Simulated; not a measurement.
# CuC3O3, r2SCAN: a self-consistent calculation at fixed positions

Program: an electronic-structure code (development build), plane waves with its own PAW datasets. The system is an isolated atom, molecule or cluster in a periodic box.

## Input

Lengths are in Å, energies in eV and positions fractional. Keys for the starting density, mixing and convergence are left out.

```yaml
crystal:
  lattice:
    - [12.588032, 0.0, 0.0]
    - [0.0, 11.64311, 0.0]
    - [0.0, 0.0, 10.766385]
  atoms:
    - { symbol: Cu, position: [0.540270139, 0.523218065, 0.51602078], spin: 1 }
    - { symbol: C, position: [0.37480023, 0.560126243, 0.518006182] }
    - { symbol: O, position: [0.288890065, 0.576443587, 0.523785502] }
    - { symbol: C, position: [0.599288775, 0.378800315, 0.396324301] }
    - { symbol: O, position: [0.622300244, 0.312335575, 0.337769604] }
    - { symbol: C, position: [0.652962993, 0.623029559, 0.604462456] }
    - { symbol: O, position: [0.711109935, 0.687664425, 0.662230396] }
kpoints:
  mp_grid: { grid: [1, 1, 1], shift: [0.0, 0.0, 0.0] }
magnetization:
  spin_polarized: true
scf:
  occupations: { method: fermi_dirac }
hamiltonian:
  pseudopotentials: { kind: paw }
  xc: r2scan
basis:
  ecutwfc: 500
```

## Result

- Free energy: -9083.7664 eV per cell, -1297.6809 eV per atom (its zero depends on the PAW datasets)
- Energy extrapolated to zero smearing: -9083.7598 eV per cell
- Valence electrons: 49
- k-points at the start of the run: 1
- Spin: collinear
- Total spin moment of the cell: about 1.0 μB

Electrons near each atom are the smooth valence density's integral over a sphere (radii in Å: Cu 1.40, C 1.06, O 0.95). The spheres may overlap, only waves up to 11 Å⁻¹ are summed, and the values aren't ionic charges. The spin moments are the program's own, from other spheres that don't overlap.

| Atom | Electrons | Spin moment, μB |
|---|---|---|
| Cu 1 | 18.35 | -0.03 |
| C 2 | 4.98 | 0.02 |
| O 3 | 6.08 | 0.03 |
| C 4 | 5.32 | 0.01 |
| O 5 | 6.21 | 0.01 |
| C 6 | 4.36 | 0.06 |
| O 7 | 5.86 | 0.07 |

Long-wave Fourier components of the smooth valence density, as its integral over the cell times exp(-iG·r), in electrons:

| h k l | d, Å | Re | Im |
|---|---|---|---|
| 1 0 0 | 12.588 | -33.1 | 11.5 |
| 0 1 0 | 11.643 | -37.1 | 7.02 |
| 0 0 1 | 10.766 | -40.1 | 3.33 |
| 1 1 0 | 8.547 | 27.5 | -5.61 |
| 1 -1 0 | 8.547 | 26.2 | -3.44 |
| 1 0 1 | 8.182 | 27.0 | -5.02 |
| 1 0 -1 | 8.182 | 29.6 | -6.08 |
| 0 1 1 | 7.905 | 19.8 | -9.70 |
| 0 1 -1 | 7.905 | 45.5 | -3.66 |
| 1 1 1 | 6.694 | -18.7 | -3.78 |
| 1 1 -1 | 6.694 | -32.8 | 12.4 |
| 1 -1 1 | 6.694 | -29.1 | 9.73 |
| 1 -1 -1 | 6.694 | -16.6 | -10.3 |
| 2 0 0 | 6.294 | 5.73 | -17.3 |

This state isn't known to be the ground state.
